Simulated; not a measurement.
# La2NiO4, r2SCAN: a self-consistent calculation at fixed positions

Program: an electronic-structure code (development build), plane waves with its own PAW datasets. The cell matches entry 2002192 of the Crystallography Open Database, at 1.048 times its volume per atom.

## Input

Lengths are in Å, energies in eV and positions fractional. Keys for the starting density, mixing and convergence are left out.

```yaml
crystal:
  lattice:
    - [-1.9652582, 1.9652582, 6.42353456]
    - [1.9652582, -1.9652582, 6.42353456]
    - [1.9652582, 1.9652582, -6.42353456]
  atoms:
    - { symbol: La, position: [0.3614, 0.3614, 0.0] }
    - { symbol: La, position: [0.6386, 0.6386, 0.0] }
    - { symbol: Ni, position: [0.0, 0.0, 0.0] }
    - { symbol: O, position: [0.5, 0.0, 0.5] }
    - { symbol: O, position: [0.0, 0.5, 0.5] }
    - { symbol: O, position: [0.177, 0.177, 0.0] }
    - { symbol: O, position: [0.823, 0.823, 0.0] }
kpoints:
  mp_grid: { grid: [5, 5, 6], shift: [0.5, 0.5, 0.5] }
magnetization:
  spin_polarized: true
scf:
  occupations: { method: fermi_dirac, width: 0.1499 }
hamiltonian:
  pseudopotentials: { kind: paw }
  xc: r2scan
basis:
  ecutwfc: 500
```

## Result

- Free energy: -20658.9853 eV per cell, -2951.2836 eV per atom (its zero depends on the PAW datasets)
- Energy extrapolated to zero smearing: -20658.9697 eV per cell
- Valence electrons: 64
- k-points at the start of the run: 45
- Spin: collinear
- Total spin moment of the cell: about 1.9 μB

Electrons near each atom are the smooth valence density's integral over a sphere (radii in Å: La 1.40, Ni 1.38, O 0.95). The spheres may overlap, only waves up to 11 Å⁻¹ are summed, and the values aren't ionic charges. The spin moments are the program's own, from other spheres that don't overlap.

| Atom | Electrons | Spin moment, μB |
|---|---|---|
| La 1 | 8.13 | 0.00 |
| La 2 | 8.13 | 0.00 |
| Ni 3 | 17.96 | 1.59 |
| O 4 | 5.76 | 0.09 |
| O 5 | 5.76 | 0.09 |
| O 6 | 5.63 | 0.06 |
| O 7 | 5.63 | 0.06 |

Long-wave Fourier components of the smooth valence density, as its integral over the cell times exp(-iG·r), in electrons:

| h k l | d, Å | Re | Im |
|---|---|---|---|
| 1 1 -1 | 6.423 | 18.3 | 0.00 |
| 0 1 0 | 3.759 | 12.2 | 0.00 |
| 0 1 -1 | 3.759 | 12.2 | 0.00 |
| 1 0 0 | 3.759 | 12.2 | 0.00 |
| 1 0 -1 | 3.759 | 12.2 | 0.00 |
| 2 2 -2 | 3.212 | 12.6 | 0.00 |
| 1 2 -2 | 2.896 | 11.0 | 0.00 |
| 1 2 -1 | 2.896 | 11.0 | 0.00 |
| 2 1 -2 | 2.896 | 11.0 | 0.00 |
| 2 1 -1 | 2.896 | 11.0 | 0.00 |
| 0 0 1 | 2.779 | 20.0 | 0.00 |
| 1 -1 0 | 2.779 | 20.0 | 0.00 |
| 0 2 -1 | 2.551 | -1.64 | 0.00 |
| 1 1 0 | 2.551 | -1.64 | 0.00 |

This state isn't known to be the ground state.
